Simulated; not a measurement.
# TeNi2O6, PBE +U: a self-consistent calculation at fixed positions

Program: an electronic-structure code (development build), plane waves with its own PAW datasets. The cell is a crystal's, with a point defect. It was generated, and needn't be a real material.

## Input

Lengths are in Å, energies in eV and positions fractional. Keys for the starting density, mixing and convergence are left out.

```yaml
crystal:
  lattice:
    - [2.508024, 4.549969, -0.003327]
    - [-2.436104, 4.508446, -0.071105]
    - [-2.399194, 1.450369, 4.721093]
  atoms:
    - { symbol: Te, position: [0.684483, 0.620927, 0.088078] }
    - { symbol: Ni, position: [0.522326, 0.031029, 0.515736] }
    - { symbol: Ni, position: [0.199775, 0.56085, 0.594686] }
    - { symbol: O, position: [0.896984, 0.503987, 0.847144] }
    - { symbol: O, position: [0.650071, 0.987385, 0.86749] }
    - { symbol: O, position: [0.231537, 0.781729, 0.819081] }
    - { symbol: O, position: [0.439956, 0.700227, 0.328016] }
    - { symbol: O, position: [0.850325, 0.108136, 0.360008] }
    - { symbol: O, position: [0.123517, 0.469061, 0.341629] }
kpoints:
  mp_grid: { grid: [4, 5, 4], shift: [0.0, 0.0, 0.0] }
magnetization:
  spin_polarized: true
scf:
  occupations: { method: fermi_dirac, width: 0.0242 }
hamiltonian:
  pseudopotentials: { kind: paw }
  xc: pbe
  hubbard:
    projectors: all-electron-ortho-atomic
    sites: [{ species: Ni, l: d, u_eff: 3.86 }]
total_charge: -1
basis:
  ecutwfc: 420
```

## Result

- Free energy: -22038.9396 eV per cell, -2448.7711 eV per atom (its zero depends on the PAW datasets)
- Energy extrapolated to zero smearing: -22038.9371 eV per cell
- Valence electrons: 89
- k-points at the start of the run: 42
- Spin: collinear
- Total spin moment of the cell: about -1.0 μB

Electrons near each atom are the smooth valence density's integral over a sphere (radii in Å: Te 1.40, Ni 1.38, O 0.95). The spheres may overlap, only waves up to 11 Å⁻¹ are summed, and the values aren't ionic charges. The spin moments are the program's own, from other spheres that don't overlap.

| Atom | Electrons | Spin moment, μB |
|---|---|---|
| Te 1 | 15.92 | 0.01 |
| Ni 2 | 17.86 | -1.51 |
| Ni 3 | 18.01 | 1.27 |
| O 4 | 5.83 | -0.05 |
| O 5 | 6.01 | -0.04 |
| O 6 | 5.46 | -0.38 |
| O 7 | 5.76 | -0.02 |
| O 8 | 5.66 | -0.11 |
| O 9 | 5.75 | -0.11 |

Long-wave Fourier components of the smooth valence density, as its integral over the cell times exp(-iG·r), in electrons:

| h k l | d, Å | Re | Im |
|---|---|---|---|
| 0 0 1 | 4.766 | -18.1 | 3.82 |
| 1 1 0 | 4.338 | -15.7 | 10.0 |
| 1 0 0 | 4.197 | -11.2 | -0.93 |
| 0 1 1 | 4.090 | -11.0 | 8.68 |
| 1 1 1 | 3.797 | -8.97 | -28.6 |
| 0 1 0 | 3.742 | -8.53 | 16.0 |
| 1 0 -1 | 3.702 | -4.21 | 16.5 |
| 1 1 -1 | 2.829 | 17.1 | -18.8 |
| 1 0 1 | 2.788 | 14.3 | 20.5 |
| 0 1 2 | 2.710 | 13.0 | 10.9 |
| 2 1 0 | 2.596 | 26.4 | -4.25 |
| 1 2 1 | 2.557 | 16.9 | -3.00 |
| 1 -1 -1 | 2.471 | 18.5 | -0.85 |
| 0 1 -1 | 2.417 | -3.32 | 5.07 |

This state isn't known to be the ground state.
